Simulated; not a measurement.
# AlHg2O6, r2SCAN: a self-consistent calculation at fixed positions

Program: an electronic-structure code (development build), plane waves with its own PAW datasets. The cell is a known structure type with other elements put in, at an estimated volume. It was generated, and needn't be a real material.

## Input

Lengths are in Å, energies in eV and positions fractional. Keys for the starting density, mixing and convergence are left out.

```yaml
crystal:
  lattice:
    - [2.538006, 4.395951, 0.0]
    - [-2.538006, 4.395951, 0.0]
    - [0.0, 0.0, 5.149828]
  atoms:
    - { symbol: Al, position: [0.0, 0.0, 0.0] }
    - { symbol: Hg, position: [0.33333, 0.33334, 0.5] }
    - { symbol: Hg, position: [0.66667, 0.66666, 0.5] }
    - { symbol: O, position: [0.377, 0.623, 0.2965] }
    - { symbol: O, position: [0.0, 0.377, 0.2965] }
    - { symbol: O, position: [0.623, 0.0, 0.2965] }
    - { symbol: O, position: [0.0, 0.623, 0.7035] }
    - { symbol: O, position: [0.623, 0.377, 0.7035] }
    - { symbol: O, position: [0.377, 0.0, 0.7035] }
kpoints:
  mp_grid: { grid: [4, 4, 4], shift: [0.0, 0.0, 0.0] }
magnetization:
  spin_polarized: false
scf:
  occupations: { method: tetrahedron }
  lower_state_search: "off"
hamiltonian:
  pseudopotentials: { kind: paw }
  xc: r2scan
basis:
  ecutwfc: 500
```

## Result

- Free energy: -31585.9505 eV per cell, -3509.5501 eV per atom (its zero depends on the PAW datasets)
- Valence electrons: 79
- k-points at the start of the run: 13
- Spin: not polarised

Electrons near each atom are the smooth valence density's integral over a sphere (radii in Å: Al 1.40, Hg 1.40, O 0.95). The spheres may overlap, only waves up to 11 Å⁻¹ are summed, and the values aren't ionic charges.

| Atom | Electrons |
|---|---|
| Al 1 | 1.27 |
| Hg 2 | 20.19 |
| Hg 3 | 20.19 |
| O 4 | 5.77 |
| O 5 | 5.77 |
| O 6 | 5.77 |
| O 7 | 5.77 |
| O 8 | 5.77 |
| O 9 | 5.77 |

Long-wave Fourier components of the smooth valence density, as its integral over the cell times exp(-iG·r), in electrons:

| h k l | d, Å | Re | Im |
|---|---|---|---|
| 0 0 1 | 5.150 | -41.0 | 0.00 |
| 1 1 0 | 4.396 | -19.0 | 0.00 |
| 0 1 0 | 4.396 | -19.0 | 0.00 |
| 1 0 0 | 4.396 | -19.0 | 0.00 |
| 1 1 1 | 3.344 | 14.8 | 0.00 |
| 1 1 -1 | 3.344 | 14.8 | 0.00 |
| 0 1 1 | 3.344 | 14.8 | 0.00 |
| 0 1 -1 | 3.344 | 14.8 | 0.00 |
| 1 0 1 | 3.344 | 14.8 | 0.00 |
| 1 0 -1 | 3.344 | 14.8 | 0.00 |
| 0 0 2 | 2.575 | 1.69 | 0.00 |
| 1 2 0 | 2.538 | 10.0 | 0.00 |
| 2 1 0 | 2.538 | 10.0 | 0.00 |
| 1 -1 0 | 2.538 | 10.0 | 0.00 |

This state isn't known to be the ground state.
